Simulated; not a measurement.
# O4BrBi2, PBE: a self-consistent calculation at fixed positions

Program: an electronic-structure code (development build), plane waves with its own PAW datasets. The cell is a crystal's, with a point defect. It was generated, and needn't be a real material.

## Input

Lengths are in Å, energies in eV and positions fractional. Keys for the starting density, mixing and convergence are left out.

```yaml
crystal:
  lattice:
    - [3.957539, -0.017149, 0.010399]
    - [-0.017149, 3.994249, -0.016677]
    - [0.024543, -0.039358, 9.436807]
  atoms:
    - { symbol: O, position: [0.504873, 0.997214, 0.846045] }
    - { symbol: O, position: [0.003344, 0.515543, 0.841977] }
    - { symbol: O, position: [0.499442, 0.001964, 0.158401] }
    - { symbol: O, position: [0.99674, 0.502049, 0.157424] }
    - { symbol: Br, position: [0.995923, 0.988638, 0.502957] }
    - { symbol: Bi, position: [0.506589, 0.500478, 0.728011] }
    - { symbol: Bi, position: [0.498337, 0.487821, 0.274677] }
kpoints:
  mp_grid: { grid: [5, 5, 2], shift: [0.5, 0.5, 0.5] }
magnetization:
  spin_polarized: false
scf:
  occupations: { method: fermi_dirac }
  lower_state_search: "off"
hamiltonian:
  pseudopotentials: { kind: paw }
  xc: pbe
basis:
  ecutwfc: 420
```

## Result

- Free energy: -29837.7239 eV per cell, -4262.5320 eV per atom (its zero depends on the PAW datasets)
- Energy extrapolated to zero smearing: -29837.5991 eV per cell
- Valence electrons: 61
- k-points at the start of the run: 25
- Spin: not polarised

Electrons near each atom are the smooth valence density's integral over a sphere (radii in Å: O 0.95, Br 1.40, Bi 1.40). The spheres may overlap, only waves up to 11 Å⁻¹ are summed, and the values aren't ionic charges.

| Atom | Electrons |
|---|---|
| O 1 | 5.38 |
| O 2 | 5.40 |
| O 3 | 5.38 |
| O 4 | 5.39 |
| Br 5 | 6.02 |
| Bi 6 | 12.63 |
| Bi 7 | 12.63 |

Long-wave Fourier components of the smooth valence density, as its integral over the cell times exp(-iG·r), in electrons:

| h k l | d, Å | Re | Im |
|---|---|---|---|
| 0 0 1 | 9.437 | 2.62 | 0.07 |
| 0 0 2 | 4.718 | -24.3 | 0.27 |
| 0 1 0 | 3.994 | -15.4 | 0.17 |
| 1 0 0 | 3.957 | -15.3 | 0.55 |
| 0 1 -1 | 3.689 | 0.28 | 0.18 |
| 0 1 1 | 3.667 | -2.10 | 0.08 |
| 1 0 1 | 3.656 | -1.50 | 0.08 |
| 1 0 -1 | 3.643 | -0.60 | -0.21 |
| 0 0 3 | 3.146 | -13.6 | 0.31 |
| 0 1 -2 | 3.061 | 18.6 | 0.80 |
| 1 0 2 | 3.040 | 18.1 | -0.67 |
| 0 1 2 | 3.036 | 17.9 | 0.31 |
| 1 0 -2 | 3.024 | 17.7 | 0.27 |
| 1 -1 0 | 2.823 | 0.33 | -1.21 |

This state isn't known to be the ground state.
